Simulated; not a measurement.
# F2S2Cs2, PBE: a self-consistent calculation at fixed positions

Program: an electronic-structure code (development build), plane waves with its own PAW datasets. The cell is a known structure type with other elements put in, at an estimated volume. It was generated, and needn't be a real material.

## Input

Lengths are in Å, energies in eV and positions fractional. Keys for the starting density, mixing and convergence are left out.

```yaml
crystal:
  lattice:
    - [4.103776, 0.0, 0.0]
    - [0.0, 4.103776, 0.0]
    - [0.0, 0.0, 7.2865]
  atoms:
    - { symbol: F, position: [0.75, 0.25, 0.0] }
    - { symbol: F, position: [0.25, 0.75, 0.0] }
    - { symbol: S, position: [0.25, 0.25, 0.6487] }
    - { symbol: S, position: [0.75, 0.75, 0.3513] }
    - { symbol: Cs, position: [0.25, 0.25, 0.2296] }
    - { symbol: Cs, position: [0.75, 0.75, 0.7704] }
kpoints:
  mp_grid: { grid: [5, 5, 3], shift: [0.5, 0.5, 0.0] }
magnetization:
  spin_polarized: false
scf:
  occupations: { method: fermi_dirac }
  lower_state_search: "off"
hamiltonian:
  pseudopotentials: { kind: paw }
  xc: pbe
basis:
  ecutwfc: 420
```

## Result

- Free energy: -14758.9520 eV per cell, -2459.8253 eV per atom (its zero depends on the PAW datasets)
- Energy extrapolated to zero smearing: -14758.8104 eV per cell
- Valence electrons: 44
- k-points at the start of the run: 12
- Spin: not polarised

Electrons near each atom are the smooth valence density's integral over a sphere (radii in Å: F 0.96, S 1.32, Cs 1.40). The spheres may overlap, only waves up to 11 Å⁻¹ are summed, and the values aren't ionic charges.

| Atom | Electrons |
|---|---|
| F 1 | 6.63 |
| F 2 | 6.63 |
| S 3 | 4.96 |
| S 4 | 4.96 |
| Cs 5 | 6.74 |
| Cs 6 | 6.74 |

Long-wave Fourier components of the smooth valence density, as its integral over the cell times exp(-iG·r), in electrons:

| h k l | d, Å | Re | Im |
|---|---|---|---|
| 0 0 1 | 7.287 | 9.30 | 0.00 |
| 0 0 2 | 3.643 | 2.08 | 0.00 |
| 0 1 1 | 3.576 | -2.77 | 0.00 |
| 0 1 -1 | 3.576 | 2.77 | 0.00 |
| 1 0 1 | 3.576 | -2.77 | 0.00 |
| 1 0 -1 | 3.576 | 2.77 | 0.00 |
| 1 1 0 | 2.902 | 0.51 | 0.00 |
| 1 -1 0 | 2.902 | -0.51 | 0.00 |
| 0 1 2 | 2.724 | -5.17 | 0.00 |
| 0 1 -2 | 2.724 | 5.17 | 0.00 |
| 1 0 2 | 2.724 | -5.17 | 0.00 |
| 1 0 -2 | 2.724 | 5.17 | 0.00 |
| 1 1 1 | 2.696 | 12.2 | 0.00 |
| 1 1 -1 | 2.696 | 12.2 | 0.00 |

This state isn't known to be the ground state.
